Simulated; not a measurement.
# Al4O8H4, r2SCAN: a self-consistent calculation at fixed positions

Program: an electronic-structure code (development build), plane waves with its own PAW datasets. The cell matches entry 9005759 of the Crystallography Open Database, at 0.984 times its volume per atom.

## Input

Lengths are in Å, energies in eV and positions fractional. Keys for the starting density, mixing and convergence are left out.

```yaml
crystal:
  lattice:
    - [4.377296, 0.0, 0.0]
    - [0.0, 9.375174, 0.0]
    - [0.0, 0.0, 2.830069]
  atoms:
    - { symbol: Al, position: [0.04472, 0.8555, 0.75] }
    - { symbol: Al, position: [0.95528, 0.1445, 0.25] }
    - { symbol: Al, position: [0.54472, 0.6445, 0.25] }
    - { symbol: Al, position: [0.45528, 0.3555, 0.75] }
    - { symbol: O, position: [0.71234, 0.19892, 0.75] }
    - { symbol: O, position: [0.28766, 0.80108, 0.25] }
    - { symbol: O, position: [0.21234, 0.30108, 0.25] }
    - { symbol: O, position: [0.78766, 0.69892, 0.75] }
    - { symbol: O, position: [0.19714, 0.05338, 0.75] }
    - { symbol: O, position: [0.80286, 0.94662, 0.25] }
    - { symbol: O, position: [0.69714, 0.44662, 0.25] }
    - { symbol: O, position: [0.30286, 0.55338, 0.75] }
    - { symbol: H, position: [0.4095, 0.0876, 0.75] }
    - { symbol: H, position: [0.5905, 0.9124, 0.25] }
    - { symbol: H, position: [0.9095, 0.4124, 0.25] }
    - { symbol: H, position: [0.0905, 0.5876, 0.75] }
kpoints:
  mp_grid: { grid: [4, 2, 6], shift: [0.5, 0.0, 0.0] }
magnetization:
  spin_polarized: false
scf:
  occupations: { method: fermi_dirac }
  lower_state_search: "off"
hamiltonian:
  pseudopotentials: { kind: paw }
  xc: r2scan
basis:
  ecutwfc: 500
```

## Result

- Free energy: -6793.2308 eV per cell, -424.5769 eV per atom (its zero depends on the PAW datasets)
- Energy extrapolated to zero smearing: -6793.2308 eV per cell
- Valence electrons: 64
- k-points at the start of the run: 16
- Spin: not polarised

Electrons near each atom are the smooth valence density's integral over a sphere (radii in Å: Al 1.40, O 0.95, H 0.66). The spheres may overlap, only waves up to 11 Å⁻¹ are summed, and the values aren't ionic charges.

| Atom | Electrons |
|---|---|
| Al 1 | 3.93 |
| Al 2 | 3.93 |
| Al 3 | 3.93 |
| Al 4 | 3.93 |
| O 5 | 5.94 |
| O 6 | 5.94 |
| O 7 | 5.94 |
| O 8 | 5.94 |
| O 9 | 6.04 |
| O 10 | 6.04 |
| O 11 | 6.04 |
| O 12 | 6.04 |
| H 13 | 1.02 |
| H 14 | 1.02 |
| H 15 | 1.02 |
| H 16 | 1.02 |

Long-wave Fourier components of the smooth valence density, as its integral over the cell times exp(-iG·r), in electrons:

| h k l | d, Å | Re | Im |
|---|---|---|---|
| 0 2 0 | 4.688 | -0.70 | 0.00 |
| 1 1 0 | 3.966 | 5.39 | 0.00 |
| 1 -1 0 | 3.966 | 5.39 | 0.00 |
| 1 2 0 | 3.199 | -0.40 | 0.00 |
| 1 -2 0 | 3.199 | 0.40 | 0.00 |
| 1 3 0 | 2.543 | 5.41 | 0.00 |
| 1 -3 0 | 2.543 | 5.41 | 0.00 |
| 0 2 1 | 2.423 | 20.0 | 0.00 |
| 0 2 -1 | 2.423 | -20.0 | 0.00 |
| 1 0 1 | 2.377 | 0.41 | 0.00 |
| 1 0 -1 | 2.377 | -0.41 | 0.00 |
| 0 4 0 | 2.344 | 6.47 | 0.00 |
| 1 1 1 | 2.304 | -2.47 | 0.00 |
| 1 1 -1 | 2.304 | 2.47 | 0.00 |

This state isn't known to be the ground state.
